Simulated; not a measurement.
# Fe2O4, r2SCAN: a self-consistent calculation at fixed positions

Program: an electronic-structure code (development build), plane waves with its own PAW datasets. The cell is a known structure type with other elements put in, at an estimated volume. It was generated, and needn't be a real material.

## Input

Lengths are in Å, energies in eV and positions fractional. Keys for the starting density, mixing and convergence are left out.

```yaml
crystal:
  lattice:
    - [4.286938, 0.0, 0.0]
    - [0.0, 4.286938, 0.0]
    - [0.0, 0.0, 2.78968]
  atoms:
    - { symbol: Fe, position: [0.0, 0.0, 0.0] }
    - { symbol: Fe, position: [0.5, 0.5, 0.5] }
    - { symbol: O, position: [0.303, 0.303, 0.0] }
    - { symbol: O, position: [0.197, 0.803, 0.5] }
    - { symbol: O, position: [0.697, 0.697, 0.0] }
    - { symbol: O, position: [0.803, 0.197, 0.5] }
kpoints:
  mp_grid: { grid: [4, 4, 6], shift: [0.5, 0.5, 0.5] }
magnetization:
  spin_polarized: false
scf:
  occupations: { method: fermi_dirac }
  lower_state_search: "off"
hamiltonian:
  pseudopotentials: { kind: paw }
  xc: r2scan
basis:
  ecutwfc: 500
```

## Result

- Free energy: -11243.0787 eV per cell, -1873.8465 eV per atom (its zero depends on the PAW datasets)
- Energy extrapolated to zero smearing: -11243.0092 eV per cell
- Valence electrons: 56
- k-points at the start of the run: 9
- Spin: not polarised

Electrons near each atom are the smooth valence density's integral over a sphere (radii in Å: Fe 1.40, O 0.95). The spheres may overlap, only waves up to 11 Å⁻¹ are summed, and the values aren't ionic charges.

| Atom | Electrons |
|---|---|
| Fe 1 | 17.74 |
| Fe 2 | 17.74 |
| O 3 | 5.77 |
| O 4 | 5.77 |
| O 5 | 5.77 |
| O 6 | 5.77 |

Long-wave Fourier components of the smooth valence density, as its integral over the cell times exp(-iG·r), in electrons:

| h k l | d, Å | Re | Im |
|---|---|---|---|
| 1 1 0 | 3.031 | 24.5 | 0.00 |
| 1 -1 0 | 3.031 | 24.5 | 0.00 |
| 0 1 1 | 2.338 | 14.4 | 0.00 |
| 0 1 -1 | 2.338 | 14.4 | 0.00 |
| 1 0 1 | 2.338 | 14.4 | 0.00 |
| 1 0 -1 | 2.338 | 14.4 | 0.00 |
| 0 2 0 | 2.143 | 7.53 | 0.00 |
| 2 0 0 | 2.143 | 7.53 | 0.00 |
| 1 1 1 | 2.053 | -11.1 | 0.00 |
| 1 1 -1 | 2.053 | -11.1 | 0.00 |
| 1 -1 1 | 2.053 | 11.1 | 0.00 |
| 1 -1 -1 | 2.053 | 11.1 | 0.00 |
| 1 2 0 | 1.917 | 6.72 | 0.00 |
| 1 -2 0 | 1.917 | -6.72 | 0.00 |

This state isn't known to be the ground state.
